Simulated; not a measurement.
# Li4S2F8, PBE: a self-consistent calculation at fixed positions

Program: an electronic-structure code (development build), plane waves with its own PAW datasets. The cell is a known structure type with other elements put in, at an estimated volume. It was generated, and needn't be a real material.

## Input

Lengths are in Å, energies in eV and positions fractional. Keys for the starting density, mixing and convergence are left out.

```yaml
crystal:
  lattice:
    - [2.813074, 4.174614, 0.0]
    - [2.813074, -4.174614, 0.0]
    - [0.0, 0.0, -6.346099]
  atoms:
    - { symbol: Li, position: [0.5, 0.5, 0.0] }
    - { symbol: Li, position: [0.5, 0.5, 0.5] }
    - { symbol: Li, position: [0.195, 0.805, 0.75] }
    - { symbol: Li, position: [0.805, 0.195, 0.25] }
    - { symbol: S, position: [0.857, 0.143, 0.75] }
    - { symbol: S, position: [0.143, 0.857, 0.25] }
    - { symbol: F, position: [0.246, 0.754, 0.4425] }
    - { symbol: F, position: [0.754, 0.246, 0.9425] }
    - { symbol: F, position: [0.754, 0.246, 0.5575] }
    - { symbol: F, position: [0.246, 0.754, 0.0575] }
    - { symbol: F, position: [0.7354, 0.8134, 0.75] }
    - { symbol: F, position: [0.2646, 0.1866, 0.25] }
    - { symbol: F, position: [0.8134, 0.7354, 0.25] }
    - { symbol: F, position: [0.1866, 0.2646, 0.75] }
kpoints:
  mp_grid: { grid: [4, 4, 3], shift: [0.0, 0.0, 0.0] }
magnetization:
  spin_polarized: false
scf:
  occupations: { method: tetrahedron }
  lower_state_search: "off"
hamiltonian:
  pseudopotentials: { kind: paw }
  xc: pbe
basis:
  ecutwfc: 420
```

## Result

- Free energy: -9063.6407 eV per cell, -647.4029 eV per atom (its zero depends on the PAW datasets)
- Valence electrons: 80
- k-points at the start of the run: 14
- Spin: not polarised

Electrons near each atom are the smooth valence density's integral over a sphere (radii in Å: Li 1.40, S 1.32, F 0.96). The spheres may overlap, only waves up to 11 Å⁻¹ are summed, and the values aren't ionic charges.

| Atom | Electrons |
|---|---|
| Li 1 | 2.80 |
| Li 2 | 2.80 |
| Li 3 | 2.94 |
| Li 4 | 2.94 |
| S 5 | 10.14 |
| S 6 | 10.14 |
| F 7 | 6.96 |
| F 8 | 6.96 |
| F 9 | 6.96 |
| F 10 | 6.96 |
| F 11 | 6.92 |
| F 12 | 6.92 |
| F 13 | 6.92 |
| F 14 | 6.92 |

Long-wave Fourier components of the smooth valence density, as its integral over the cell times exp(-iG·r), in electrons:

| h k l | d, Å | Re | Im |
|---|---|---|---|
| 0 1 0 | 4.666 | 6.33 | 0.00 |
| 1 0 0 | 4.666 | 6.33 | 0.00 |
| 1 -1 0 | 4.175 | -3.46 | 0.00 |
| 0 1 1 | 3.759 | 10.5 | 0.00 |
| 0 1 -1 | 3.759 | -10.5 | 0.00 |
| 1 0 1 | 3.759 | -10.5 | 0.00 |
| 1 0 -1 | 3.759 | 10.5 | 0.00 |
| 1 -1 1 | 3.488 | -14.6 | 0.00 |
| 1 -1 -1 | 3.488 | 14.6 | 0.00 |
| 0 0 2 | 3.173 | -11.0 | 0.00 |
| 1 1 0 | 2.813 | 12.3 | 0.00 |
| 0 1 2 | 2.624 | -9.38 | 0.00 |
| 0 1 -2 | 2.624 | -9.38 | 0.00 |
| 1 0 2 | 2.624 | -9.38 | 0.00 |

This state isn't known to be the ground state.
